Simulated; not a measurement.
# Ni, a composed functional: a self-consistent calculation at fixed positions

Program: an electronic-structure code (development build), plane waves with its own PAW datasets. The cell is a known structure type with other elements put in, then strained and with its atoms displaced. It was generated, and needn't be a real material.

## Input

Lengths are in Å, energies in eV and positions fractional. Keys for the starting density, mixing and convergence are left out.

```yaml
crystal:
  lattice:
    - [-0.005873, 1.765499, 1.761419]
    - [1.771967, -0.004016, 1.759562]
    - [1.769359, 1.761033, -0.001407]
  atoms:
    - { symbol: Ni, position: [0.870155, 0.112313, 0.074349] }
kpoints:
  mp_grid: { grid: [9, 9, 9], shift: [0.5, 0.0, 0.5] }
magnetization:
  spin_polarized: false
scf:
  occupations: { method: fermi_dirac, width: 0.0738 }
  lower_state_search: "off"
hamiltonian:
  pseudopotentials: { kind: paw }
  xc: { exchange: { pbe: 0.15, rpw86: 0.85 }, correlation: pbe }
basis:
  ecutwfc: 420
```

## Result

- Free energy: -5862.9051 eV per cell, -5862.9051 eV per atom (its zero depends on the PAW datasets)
- Energy extrapolated to zero smearing: -5862.8779 eV per cell
- Valence electrons: 18
- k-points at the start of the run: 365
- Spin: not polarised

Electrons near each atom are the smooth valence density's integral over a sphere (radii in Å: Ni 1.38). The spheres may overlap, only waves up to 11 Å⁻¹ are summed, and the values aren't ionic charges.

| Atom | Electrons |
|---|---|
| Ni 1 | 17.95 |

Long-wave Fourier components of the smooth valence density, as its integral over the cell times exp(-iG·r), in electrons:

| h k l | d, Å | Re | Im |
|---|---|---|---|
| 1 0 0 | 2.045 | 7.29 | 7.75 |
| 0 1 0 | 2.042 | 8.09 | -6.89 |
| 0 0 1 | 2.038 | 9.47 | -4.78 |
| 1 1 1 | 2.036 | 9.93 | -3.70 |
| 0 1 1 | 1.774 | 3.64 | -8.65 |
| 1 0 1 | 1.765 | 8.79 | 3.19 |
| 1 1 0 | 1.761 | 9.26 | 1.03 |
| 1 -1 0 | 1.254 | 0.30 | 6.06 |
| 1 0 -1 | 1.251 | 1.71 | 5.79 |
| 1 2 1 | 1.249 | 2.93 | -5.26 |
| 1 1 2 | 1.248 | 4.08 | -4.41 |
| 2 1 1 | 1.247 | 5.38 | 2.66 |
| 0 1 -1 | 1.247 | 5.83 | -1.42 |
| 1 -1 -1 | 1.070 | -1.82 | 4.11 |

This state isn't known to be the ground state.
